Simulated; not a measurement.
# IC5H15, r2SCAN: a self-consistent calculation at fixed positions

Program: an electronic-structure code (development build), plane waves with its own PAW datasets. The system is an isolated atom, molecule or cluster in a periodic box.

## Input

Lengths are in Å, energies in eV and positions fractional. Keys for the starting density, mixing and convergence are left out.

```yaml
crystal:
  lattice:
    - [15.935276, 0.0, 0.0]
    - [0.0, 16.204037, 0.0]
    - [0.0, 0.0, 15.976131]
  atoms:
    - { symbol: I, position: [0.521262436, 0.51034163, 0.513845432] }
    - { symbol: C, position: [0.578351323, 0.45109581, 0.410301033] }
    - { symbol: H, position: [0.609129816, 0.394933133, 0.432049523] }
    - { symbol: H, position: [0.538199068, 0.443354253, 0.360798794] }
    - { symbol: H, position: [0.638276194, 0.498711052, 0.392260404] }
    - { symbol: C, position: [0.574747187, 0.574411118, 0.589804356] }
    - { symbol: H, position: [0.606773794, 0.547210796, 0.639201206] }
    - { symbol: H, position: [0.623369782, 0.618658493, 0.55125867] }
    - { symbol: H, position: [0.533573457, 0.626503368, 0.614087556] }
    - { symbol: C, position: [0.396340948, 0.477291272, 0.527637737] }
    - { symbol: H, position: [0.386181656, 0.422599699, 0.563872573] }
    - { symbol: H, position: [0.362868471, 0.53121174, 0.558236338] }
    - { symbol: H, position: [0.361723806, 0.46670658, 0.462435748] }
    - { symbol: C, position: [0.558695701, 0.406372803, 0.583018895] }
    - { symbol: H, position: [0.612720693, 0.421091088, 0.610838623] }
    - { symbol: H, position: [0.494941609, 0.398228795, 0.62703908] }
    - { symbol: H, position: [0.55639999, 0.355724229, 0.537818235] }
    - { symbol: C, position: [0.483591088, 0.599773451, 0.432555816] }
    - { symbol: H, position: [0.539294587, 0.644275771, 0.44872316] }
    - { symbol: H, position: [0.483339624, 0.579011979, 0.370810774] }
    - { symbol: H, position: [0.428235172, 0.623629391, 0.459128921] }
kpoints:
  mp_grid: { grid: [1, 1, 1], shift: [0.0, 0.0, 0.0] }
magnetization:
  spin_polarized: false
scf:
  occupations: { method: gaussian, width: 0.0396 }
  lower_state_search: "off"
hamiltonian:
  pseudopotentials: { kind: paw }
  xc: r2scan
basis:
  ecutwfc: 500
```

## Result

- Free energy: -9013.6129 eV per cell, -429.2197 eV per atom (its zero depends on the PAW datasets)
- Energy extrapolated to zero smearing: -9013.5978 eV per cell
- Valence electrons: 52
- k-points at the start of the run: 1
- Spin: not polarised

Electrons near each atom are the smooth valence density's integral over a sphere (radii in Å: I 1.40, C 1.06, H 0.66). The spheres may overlap, only waves up to 11 Å⁻¹ are summed, and the values aren't ionic charges.

| Atom | Electrons |
|---|---|
| I 1 | 16.09 |
| C 2 | 4.41 |
| H 3 | 0.87 |
| H 4 | 0.96 |
| H 5 | 0.70 |
| C 6 | 4.64 |
| H 7 | 0.93 |
| H 8 | 0.75 |
| H 9 | 0.83 |
| C 10 | 4.39 |
| H 11 | 0.90 |
| H 12 | 0.82 |
| H 13 | 0.76 |
| C 14 | 4.46 |
| H 15 | 1.00 |
| H 16 | 0.72 |
| H 17 | 0.87 |
| C 18 | 4.56 |
| H 19 | 0.78 |
| H 20 | 0.92 |
| H 21 | 0.92 |

Long-wave Fourier components of the smooth valence density, as its integral over the cell times exp(-iG·r), in electrons:

| h k l | d, Å | Re | Im |
|---|---|---|---|
| 0 1 0 | 16.204 | -46.4 | 1.51 |
| 0 0 1 | 15.976 | -46.3 | 3.15 |
| 1 0 0 | 15.935 | -46.3 | 6.12 |
| 0 1 1 | 11.377 | 42.2 | -4.20 |
| 0 1 -1 | 11.377 | 40.7 | 1.19 |
| 1 1 0 | 11.362 | 41.6 | -6.81 |
| 1 -1 0 | 11.362 | 41.0 | -3.35 |
| 1 0 1 | 11.282 | 40.6 | -7.38 |
| 1 0 -1 | 11.282 | 42.0 | -2.05 |
| 1 1 1 | 9.259 | -37.7 | 6.91 |
| 1 1 -1 | 9.259 | -36.7 | 4.20 |
| 1 -1 1 | 9.259 | -35.5 | 5.40 |
| 1 -1 -1 | 9.259 | -38.1 | -1.08 |
| 0 2 0 | 8.102 | 32.6 | -1.89 |

This state isn't known to be the ground state.
